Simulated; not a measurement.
# Tl2MnGeI4, PBE: a self-consistent calculation at fixed positions

Program: an electronic-structure code (development build), plane waves with its own PAW datasets. The cell is a known structure type with other elements put in, at an estimated volume. It was generated, and needn't be a real material.

## Input

Lengths are in Å, energies in eV and positions fractional. Keys for the starting density, mixing and convergence are left out.

```yaml
crystal:
  lattice:
    - [-4.43548, 4.43548, 3.677134]
    - [4.43548, -4.43548, 3.677134]
    - [4.43548, 4.43548, -3.677134]
  atoms:
    - { symbol: Tl, position: [0.5, 0.0, 0.5] }
    - { symbol: Tl, position: [0.0, 0.5, 0.5] }
    - { symbol: Mn, position: [0.5, 0.5, 0.0] }
    - { symbol: Ge, position: [0.0, 0.0, 0.0] }
    - { symbol: I, position: [0.40448, 0.40448, 0.34576] }
    - { symbol: I, position: [0.59552, 0.94128, 0.0] }
    - { symbol: I, position: [0.05872, 0.05872, 0.65424] }
    - { symbol: I, position: [0.94128, 0.59552, 0.0] }
kpoints:
  mp_grid: { grid: [3, 3, 3], shift: [0.0, 0.0, 0.0] }
magnetization:
  spin_polarized: false
scf:
  occupations: { method: fermi_dirac }
  lower_state_search: "off"
hamiltonian:
  pseudopotentials: { kind: paw }
  xc: pbe
basis:
  ecutwfc: 420
```

## Result

- Free energy: -61131.4474 eV per cell, -7641.4309 eV per atom (its zero depends on the PAW datasets)
- Energy extrapolated to zero smearing: -61131.1871 eV per cell
- Valence electrons: 123
- k-points at the start of the run: 6
- Spin: not polarised

Electrons near each atom are the smooth valence density's integral over a sphere (radii in Å: Tl 1.40, Mn 1.40, Ge 1.40, I 1.40). The spheres may overlap, only waves up to 11 Å⁻¹ are summed, and the values aren't ionic charges.

| Atom | Electrons |
|---|---|
| Tl 1 | 11.12 |
| Tl 2 | 11.12 |
| Mn 3 | 13.93 |
| Ge 4 | 12.66 |
| I 5 | 15.07 |
| I 6 | 15.07 |
| I 7 | 15.07 |
| I 8 | 15.07 |

Long-wave Fourier components of the smooth valence density, as its integral over the cell times exp(-iG·r), in electrons:

| h k l | d, Å | Re | Im |
|---|---|---|---|
| 0 0 1 | 6.273 | 17.1 | 0.00 |
| 1 -1 0 | 6.273 | 17.1 | 0.00 |
| 1 0 -1 | 5.662 | 1.99 | 0.00 |
| 0 1 0 | 5.662 | 1.99 | 0.00 |
| 0 1 -1 | 5.662 | 1.99 | 0.00 |
| 1 0 0 | 5.662 | 1.99 | 0.00 |
| 1 -1 -1 | 4.436 | 13.0 | 0.00 |
| 1 -1 1 | 4.436 | 13.0 | 0.00 |
| 1 1 -1 | 3.677 | -7.22 | 0.00 |
| 2 -1 -1 | 3.492 | -2.31 | -33.0 |
| 0 1 1 | 3.492 | -2.31 | 33.0 |
| 0 1 -2 | 3.492 | -2.31 | 33.0 |
| 1 0 1 | 3.492 | -2.31 | 33.0 |
| 1 0 -2 | 3.492 | -2.31 | 33.0 |

This state isn't known to be the ground state.
